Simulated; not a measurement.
# Tb4As, a composed functional: a self-consistent calculation at fixed positions

Program: an electronic-structure code (development build), plane waves with its own PAW datasets. The cell is disordered. It was generated, and needn't be a real material.

## Input

Lengths are in Å, energies in eV and positions fractional. Keys for the starting density, mixing and convergence are left out.

```yaml
crystal:
  lattice:
    - [6.817783, 1.245394, -1.023608]
    - [-1.74437, 6.241714, 0.562604]
    - [-0.273459, 0.61356, 5.882374]
  atoms:
    - { symbol: Tb, position: [0.594186, 0.240115, 0.904468] }
    - { symbol: Tb, position: [0.608971, 0.839247, 0.498648] }
    - { symbol: Tb, position: [0.154911, 0.839505, 0.774477] }
    - { symbol: Tb, position: [0.212546, 0.392801, 0.335595] }
    - { symbol: As, position: [0.791983, 0.686556, 0.082141] }
kpoints:
  mp_grid: { grid: [3, 3, 3], shift: [0.0, 0.5, 0.5] }
magnetization:
  spin_polarized: false
scf:
  occupations: { method: fermi_dirac }
  lower_state_search: "off"
hamiltonian:
  pseudopotentials: { kind: paw }
  xc:
    exchange: { pbe: { weight: 1.0, kappa: 0.465, mu: 0.2706 } }
    correlation: { pbe: { weight: 1.0, beta: 0.0888 } }
basis:
  ecutwfc: 420
```

## Result

- Free energy: -44733.6066 eV per cell, -8946.7213 eV per atom (its zero depends on the PAW datasets)
- Energy extrapolated to zero smearing: -44731.7790 eV per cell
- Valence electrons: 91
- k-points at the start of the run: 14
- Spin: not polarised

Electrons near each atom are the smooth valence density's integral over a sphere (radii in Å: Tb 1.40, As 1.40). The spheres may overlap, only waves up to 11 Å⁻¹ are summed, and the values aren't ionic charges.

| Atom | Electrons |
|---|---|
| Tb 1 | 16.72 |
| Tb 2 | 16.74 |
| Tb 3 | 16.73 |
| Tb 4 | 16.72 |
| As 5 | 13.77 |

Long-wave Fourier components of the smooth valence density, as its integral over the cell times exp(-iG·r), in electrons:

| h k l | d, Å | Re | Im |
|---|---|---|---|
| 1 0 0 | 6.884 | -10.1 | 3.08 |
| 0 1 0 | 6.361 | 0.42 | 13.8 |
| 0 0 1 | 5.733 | 3.03 | 4.43 |
| 1 -1 0 | 4.848 | 3.16 | -5.11 |
| 1 0 -1 | 4.786 | 2.62 | 17.0 |
| 0 1 1 | 4.711 | -10.4 | 12.7 |
| 1 1 0 | 4.513 | -15.8 | 15.8 |
| 1 -1 -1 | 4.263 | -31.4 | -18.3 |
| 1 0 1 | 4.104 | 4.78 | 9.83 |
| 0 1 -1 | 3.916 | 1.64 | -26.4 |
| 1 1 1 | 3.597 | 14.8 | 39.2 |
| 1 1 -1 | 3.498 | 15.9 | -22.5 |
| 2 0 0 | 3.442 | -18.2 | -36.4 |
| 1 -1 1 | 3.317 | 19.5 | -51.7 |

This state isn't known to be the ground state.
